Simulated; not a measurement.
# Ni3Fe, PBEsol +U with spin-orbit coupling: a self-consistent calculation at fixed positions

Program: an electronic-structure code (development build), plane waves with its own PAW datasets. The cell is a known structure type with other elements put in, at an estimated volume. It was generated, and needn't be a real material.

## Input

Lengths are in Å, energies in eV and positions fractional. Keys for the starting density, mixing and convergence are left out.

```yaml
crystal:
  lattice:
    - [0.0, 3.333703, 0.0]
    - [3.333703, 0.0, 0.0]
    - [1.666852, 1.666852, -3.842324]
  atoms:
    - { symbol: Ni, position: [0.5, 0.5, 0.0], spin: 2, spin_axis: [-0.78059, 0.49952, -0.37571] }
    - { symbol: Ni, position: [0.75, 0.25, 0.5], spin: 2, spin_axis: [-0.78059, 0.49952, -0.37571] }
    - { symbol: Ni, position: [0.25, 0.75, 0.5], spin: 2, spin_axis: [-0.78059, 0.49952, -0.37571] }
    - { symbol: Fe, position: [0.0, 0.0, 0.0], spin: 4, spin_axis: [-0.78059, 0.49952, -0.37571] }
kpoints:
  mp_grid: { grid: [6, 6, 5], shift: [0.0, 0.0, 0.5] }
magnetization:
  noncollinear: true
  spin_orbit: true
scf:
  occupations: { method: methfessel_paxton, width: 0.0267 }
hamiltonian:
  pseudopotentials: { kind: paw_fr }
  xc: pbesol
  hubbard:
    projectors: all-electron-ortho-atomic
    sites:
      - { species: Fe, l: d, u: 2.37, j: 0.91 }
      - { species: Ni, l: d, u: 7.53, j: 0.8 }
basis:
  ecutwfc: 420
```

## Result

- Free energy: -21856.1429 eV per cell, -5464.0357 eV per atom (its zero depends on the PAW datasets)
- Energy extrapolated to zero smearing: -21856.1429 eV per cell
- Valence electrons: 70
- k-points at the start of the run: 92
- Spin: spinor wavefunctions
- Total spin moment of the cell: about (-1.6, 0.1, -2.8) μB

Electrons near each atom are the smooth valence density's integral over a sphere (radii in Å: Ni 1.38, Fe 1.40). The spheres may overlap, only waves up to 11 Å⁻¹ are summed, and the values aren't ionic charges. The spin moments are the program's own, under a smooth weight round each atom that overlaps its neighbours', so an atom can show some of a neighbour's spin and they needn't add up to the total.

| Atom | Electrons | Spin moment (x, y, z), μB |
|---|---|---|
| Ni 1 | 18.13 | -0.26, 0.01, -0.46 |
| Ni 2 | 18.01 | -0.03, -0.01, -0.05 |
| Ni 3 | 18.01 | -0.03, -0.01, -0.05 |
| Fe 4 | 16.01 | -1.23, 0.07, -2.22 |

Eigenvalues of the Hubbard occupation matrices (spin and orbital together):

- Ni 1 3d: 0.15 0.93 0.94 0.94 0.96 0.97 0.97 0.97 0.97 0.99
- Ni 2 3d: 0.07 0.96 0.96 0.96 0.96 0.97 0.97 0.97 0.98 0.99
- Ni 3 3d: 0.07 0.96 0.96 0.96 0.96 0.97 0.97 0.97 0.98 0.99
- Fe 4 3d: 0.16 0.17 0.32 0.67 0.72 0.94 0.95 0.97 0.97 0.97

Long-wave Fourier components of the smooth valence density, as its integral over the cell times exp(-iG·r), in electrons:

| h k l | d, Å | Re | Im |
|---|---|---|---|
| 0 0 1 | 3.842 | -2.16 | 0.00 |
| 0 1 1 | 3.058 | -2.23 | 0.00 |
| 1 0 1 | 3.058 | -2.22 | 0.00 |
| 0 1 0 | 3.058 | -2.22 | 0.00 |
| 1 0 0 | 3.058 | -2.22 | 0.00 |
| 1 -1 0 | 2.357 | -2.19 | 0.00 |
| 1 1 1 | 2.357 | -2.18 | 0.00 |
| 0 1 2 | 2.031 | -2.08 | 0.00 |
| 1 0 2 | 2.031 | -2.07 | 0.00 |
| 0 1 -1 | 2.031 | -2.06 | 0.00 |
| 1 0 -1 | 2.031 | -2.06 | 0.00 |
| 1 1 2 | 2.009 | 40.0 | 0.00 |
| 1 -1 1 | 2.009 | 40.0 | 0.00 |
| 1 -1 -1 | 2.009 | 40.0 | 0.00 |

This state isn't known to be the ground state.
